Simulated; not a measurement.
# Sc10Pb6, RPBE: a self-consistent calculation at fixed positions

Program: an electronic-structure code (development build), plane waves with its own PAW datasets. The cell is a slab in vacuum. It was generated, and needn't be a real material.

## Input

Lengths are in Å, energies in eV and positions fractional. Keys for the starting density, mixing and convergence are left out.

```yaml
crystal:
  lattice:
    - [6.312731, 0.0, 0.0]
    - [-0.067199, 8.662056, 0.0]
    - [0.0, 0.0, 22.88664088]
  atoms:
    - { symbol: Sc, position: [0.024196, 0.589752, 0.48893895] }
    - { symbol: Sc, position: [0.514397, 0.053807, 0.5826844] }
    - { symbol: Sc, position: [0.034466, 0.100889, 0.59707735] }
    - { symbol: Sc, position: [0.484437, 0.582066, 0.48915286] }
    - { symbol: Pb, position: [0.355212, 0.402503, 0.58637861] }
    - { symbol: Pb, position: [0.729774, 0.76998, 0.56628478] }
    - { symbol: Pb, position: [0.282509, 0.462587, 0.3713957] }
    - { symbol: Pb, position: [0.710004, 0.244811, 0.50702333] }
    - { symbol: Pb, position: [0.27267, 0.889988, 0.50542218] }
    - { symbol: Pb, position: [0.750908, 0.680822, 0.3729432] }
    - { symbol: Sc, position: [0.248139, 0.198153, 0.45358818] }
    - { symbol: Sc, position: [0.782889, 0.958435, 0.45723432] }
    - { symbol: Sc, position: [0.238305, 0.807023, 0.37526829] }
    - { symbol: Sc, position: [0.71385, 0.481027, 0.62805665] }
    - { symbol: Sc, position: [0.269874, 0.72254, 0.6286043] }
    - { symbol: Sc, position: [0.735041, 0.289993, 0.38957763] }
kpoints:
  mp_grid: { grid: [3, 2, 1], shift: [0.5, 0.0, 0.0] }
magnetization:
  spin_polarized: false
scf:
  occupations: { method: fermi_dirac }
  lower_state_search: "off"
hamiltonian:
  pseudopotentials: { kind: paw }
  xc: rpbe
efield:
  axis: 3
  dipole_correction: true
  amplitude: -0.025
basis:
  ecutwfc: 420
```

## Result

- Free energy: -92928.0320 eV per cell, -5808.0020 eV per atom (its zero depends on the PAW datasets)
- Energy extrapolated to zero smearing: -92927.6454 eV per cell
- Valence electrons: 194
- k-points at the start of the run: 4
- Spin: not polarised

Electrons near each atom are the smooth valence density's integral over a sphere (radii in Å: Sc 1.40, Pb 1.40). The spheres may overlap, only waves up to 11 Å⁻¹ are summed, and the values aren't ionic charges.

| Atom | Electrons |
|---|---|
| Sc 1 | 9.40 |
| Sc 2 | 9.63 |
| Sc 3 | 9.31 |
| Sc 4 | 9.55 |
| Pb 5 | 12.28 |
| Pb 6 | 12.28 |
| Pb 7 | 12.10 |
| Pb 8 | 12.33 |
| Pb 9 | 12.29 |
| Pb 10 | 12.05 |
| Sc 11 | 9.35 |
| Sc 12 | 9.43 |
| Sc 13 | 9.30 |
| Sc 14 | 9.50 |
| Sc 15 | 9.30 |
| Sc 16 | 9.36 |

Long-wave Fourier components of the smooth valence density, as its integral over the cell times exp(-iG·r), in electrons:

| h k l | d, Å | Re | Im |
|---|---|---|---|
| 0 0 1 | 22.887 | -163 | -0.92 |
| 0 0 2 | 11.443 | 89.5 | -2.12 |
| 0 1 0 | 8.662 | -13.9 | 11.9 |
| 0 1 1 | 8.101 | 9.98 | -1.51 |
| 0 1 -1 | 8.101 | 3.95 | -14.1 |
| 0 0 3 | 7.629 | -13.4 | 8.74 |
| 0 1 2 | 6.907 | 5.01 | -9.67 |
| 0 1 -2 | 6.907 | 11.6 | 7.92 |
| 1 0 0 | 6.312 | -17.7 | -1.49 |
| 1 0 1 | 6.085 | 15.0 | -5.00 |
| 1 0 -1 | 6.085 | 15.1 | 5.36 |
| 0 1 3 | 5.725 | -19.8 | 13.2 |
| 0 1 -3 | 5.725 | -20.2 | 0.39 |
| 0 0 4 | 5.722 | -29.6 | -14.0 |

This state isn't known to be the ground state.
